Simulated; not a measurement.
# Ti2C2O6, LDA: a self-consistent calculation at fixed positions

Program: an electronic-structure code (development build), plane waves with its own PAW datasets. The cell is a known structure type with other elements put in, at an estimated volume. It was generated, and needn't be a real material.

## Input

Lengths are in Å, energies in eV and positions fractional. Keys for the starting density, mixing and convergence are left out.

```yaml
crystal:
  lattice:
    - [2.20795656, 3.82428984, 0.0]
    - [-2.20795656, 3.82428984, 0.0]
    - [0.0, -2.54952623, 4.22493182]
  atoms:
    - { symbol: Ti, position: [0.0, 0.0, 0.0] }
    - { symbol: Ti, position: [0.5, 0.5, 0.5] }
    - { symbol: C, position: [0.25, 0.25, 0.75] }
    - { symbol: C, position: [0.75, 0.75, 0.25] }
    - { symbol: O, position: [0.5396, 0.9604, 0.75] }
    - { symbol: O, position: [0.25, 0.5396, 0.75] }
    - { symbol: O, position: [0.9604, 0.25, 0.75] }
    - { symbol: O, position: [0.4604, 0.0396, 0.25] }
    - { symbol: O, position: [0.75, 0.4604, 0.25] }
    - { symbol: O, position: [0.0396, 0.75, 0.25] }
kpoints:
  mp_grid: { grid: [5, 5, 4], shift: [0.5, 0.5, 0.0] }
magnetization:
  spin_polarized: false
scf:
  occupations: { method: fermi_dirac }
  lower_state_search: "off"
hamiltonian:
  pseudopotentials: { kind: paw }
  xc: lda
basis:
  ecutwfc: 420
```

## Result

- Free energy: -8717.5475 eV per cell, -871.7547 eV per atom (its zero depends on the PAW datasets)
- Energy extrapolated to zero smearing: -8717.4638 eV per cell
- Valence electrons: 68
- k-points at the start of the run: 33
- Spin: not polarised

Electrons near each atom are the smooth valence density's integral over a sphere (radii in Å: Ti 1.40, C 1.06, O 0.95). The spheres may overlap, only waves up to 11 Å⁻¹ are summed, and the values aren't ionic charges.

| Atom | Electrons |
|---|---|
| Ti 1 | 12.86 |
| Ti 2 | 12.86 |
| C 3 | 6.18 |
| C 4 | 6.18 |
| O 5 | 6.15 |
| O 6 | 6.15 |
| O 7 | 6.15 |
| O 8 | 6.15 |
| O 9 | 6.15 |
| O 10 | 6.15 |

Long-wave Fourier components of the smooth valence density, as its integral over the cell times exp(-iG·r), in electrons:

| h k l | d, Å | Re | Im |
|---|---|---|---|
| 1 0 -1 | 3.274 | 6.42 | 0.00 |
| 1 1 0 | 3.274 | 6.43 | 0.00 |
| 0 1 -1 | 3.274 | 6.42 | 0.00 |
| 1 0 1 | 2.440 | 19.3 | 0.00 |
| 0 1 1 | 2.440 | 19.3 | 0.00 |
| 1 1 -2 | 2.440 | 19.3 | 0.00 |
| 2 1 -1 | 2.208 | 4.37 | 0.00 |
| 1 2 -1 | 2.208 | 4.37 | 0.00 |
| 1 -1 0 | 2.208 | 4.37 | 0.00 |
| 0 0 2 | 2.112 | -11.4 | 0.00 |
| 2 1 0 | 1.957 | 14.4 | 0.00 |
| 1 2 0 | 1.957 | -14.4 | 0.00 |
| 1 -1 1 | 1.957 | -14.4 | 0.00 |
| 1 -1 -1 | 1.957 | 14.4 | 0.00 |

This state isn't known to be the ground state.
